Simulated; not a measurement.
# PbCl, a composed functional: a self-consistent calculation at fixed positions

Program: an electronic-structure code (development build), plane waves with its own PAW datasets. The cell is a known structure type with other elements put in, then strained and with its atoms displaced. It was generated, and needn't be a real material.

## Input

Lengths are in Å, energies in eV and positions fractional. Keys for the starting density, mixing and convergence are left out.

```yaml
crystal:
  lattice:
    - [-0.016288, 3.189607, 3.148535]
    - [3.025384, 0.020984, 3.111263]
    - [3.045218, 3.172168, 0.00115]
  atoms:
    - { symbol: Pb, position: [0.994471, 0.997202, 0.969252] }
    - { symbol: Cl, position: [0.500762, 0.520605, 0.467783] }
kpoints:
  mp_grid: { grid: [5, 5, 5], shift: [0.5, 0.5, 0.0] }
magnetization:
  spin_polarized: false
scf:
  occupations: { method: fermi_dirac }
  lower_state_search: "off"
hamiltonian:
  pseudopotentials: { kind: paw }
  xc: { exchange: slater, correlation: lyp }
basis:
  ecutwfc: 420
```

## Result

- Free energy: -12517.8383 eV per cell, -6258.9191 eV per atom (its zero depends on the PAW datasets)
- Energy extrapolated to zero smearing: -12517.8168 eV per cell
- Valence electrons: 21
- k-points at the start of the run: 63
- Spin: not polarised

Electrons near each atom are the smooth valence density's integral over a sphere (radii in Å: Pb 1.40, Cl 1.28). The spheres may overlap, only waves up to 11 Å⁻¹ are summed, and the values aren't ionic charges.

| Atom | Electrons |
|---|---|
| Pb 1 | 11.81 |
| Cl 2 | 6.07 |

Long-wave Fourier components of the smooth valence density, as its integral over the cell times exp(-iG·r), in electrons:

| h k l | d, Å | Re | Im |
|---|---|---|---|
| 1 0 0 | 3.622 | 4.45 | 0.32 |
| 1 1 1 | 3.596 | 4.18 | 1.82 |
| 0 0 1 | 3.596 | 4.36 | 0.81 |
| 0 1 0 | 3.565 | 4.44 | 0.70 |
| 1 0 1 | 3.170 | 11.2 | 2.49 |
| 1 1 0 | 3.129 | 11.3 | -0.09 |
| 0 1 1 | 3.043 | 10.9 | 1.82 |
| 2 1 1 | 2.241 | 6.89 | 1.55 |
| 0 1 -1 | 2.213 | 6.75 | -1.50 |
| 1 1 2 | 2.197 | 6.29 | 2.61 |
| 1 0 -1 | 2.195 | 6.72 | -1.16 |
| 1 -1 0 | 2.194 | 6.80 | 0.32 |
| 1 2 1 | 2.169 | 6.49 | 1.16 |
| 2 0 1 | 1.910 | 2.68 | 0.80 |

This state isn't known to be the ground state.
